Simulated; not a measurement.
# Au2Se4Be2, r2SCAN: a self-consistent calculation at fixed positions

Program: an electronic-structure code (development build), plane waves with its own PAW datasets. The cell is a known structure type with other elements put in, at an estimated volume. It was generated, and needn't be a real material.

## Input

Lengths are in Å, energies in eV and positions fractional. Keys for the starting density, mixing and convergence are left out.

```yaml
crystal:
  lattice:
    - [0.0, 5.790327, 0.0]
    - [5.790327, 0.0, 0.0]
    - [2.895164, 2.895164, -5.225488]
  atoms:
    - { symbol: Au, position: [0.0, 0.0, 0.0] }
    - { symbol: Au, position: [0.75, 0.25, 0.5] }
    - { symbol: Se, position: [0.375, 0.395, 0.75] }
    - { symbol: Se, position: [0.605, 0.125, 0.25] }
    - { symbol: Se, position: [0.875, 0.855, 0.75] }
    - { symbol: Se, position: [0.145, 0.625, 0.25] }
    - { symbol: Be, position: [0.5, 0.5, 0.0] }
    - { symbol: Be, position: [0.25, 0.75, 0.5] }
kpoints:
  mp_grid: { grid: [4, 4, 4], shift: [0.0, 0.0, 0.5] }
magnetization:
  spin_polarized: false
scf:
  occupations: { method: fermi_dirac }
  lower_state_search: "off"
hamiltonian:
  pseudopotentials: { kind: paw }
  xc: r2scan
basis:
  ecutwfc: 500
```

## Result

- Free energy: -48428.2630 eV per cell, -6053.5329 eV per atom (its zero depends on the PAW datasets)
- Energy extrapolated to zero smearing: -48428.1890 eV per cell
- Valence electrons: 106
- k-points at the start of the run: 11
- Spin: not polarised

Electrons near each atom are the smooth valence density's integral over a sphere (radii in Å: Au 1.40, Se 1.40, Be 1.31). The spheres may overlap, only waves up to 11 Å⁻¹ are summed, and the values aren't ionic charges.

| Atom | Electrons |
|---|---|
| Au 1 | 17.96 |
| Au 2 | 17.96 |
| Se 3 | 15.16 |
| Se 4 | 15.16 |
| Se 5 | 15.16 |
| Se 6 | 15.16 |
| Be 7 | 1.69 |
| Be 8 | 1.69 |

Long-wave Fourier components of the smooth valence density, as its integral over the cell times exp(-iG·r), in electrons:

| h k l | d, Å | Re | Im |
|---|---|---|---|
| 0 1 0 | 5.065 | 12.2 | -12.2 |
| 1 0 0 | 5.065 | 12.2 | 12.2 |
| 0 1 1 | 5.065 | 12.2 | 12.2 |
| 1 0 1 | 5.065 | 12.2 | -12.2 |
| 1 1 0 | 3.223 | 26.0 | 45.0 |
| 1 -1 1 | 3.223 | 26.0 | 45.0 |
| 1 -1 -1 | 3.223 | 26.0 | -45.0 |
| 1 1 2 | 3.223 | 26.0 | -45.0 |
| 0 1 2 | 2.985 | 13.1 | -13.1 |
| 0 1 -1 | 2.985 | 13.1 | 13.1 |
| 1 0 2 | 2.985 | 13.1 | 13.1 |
| 1 0 -1 | 2.985 | 13.1 | -13.1 |
| 0 2 1 | 2.895 | -18.3 | 0.00 |
| 2 0 1 | 2.895 | -18.3 | 0.00 |

This state isn't known to be the ground state.
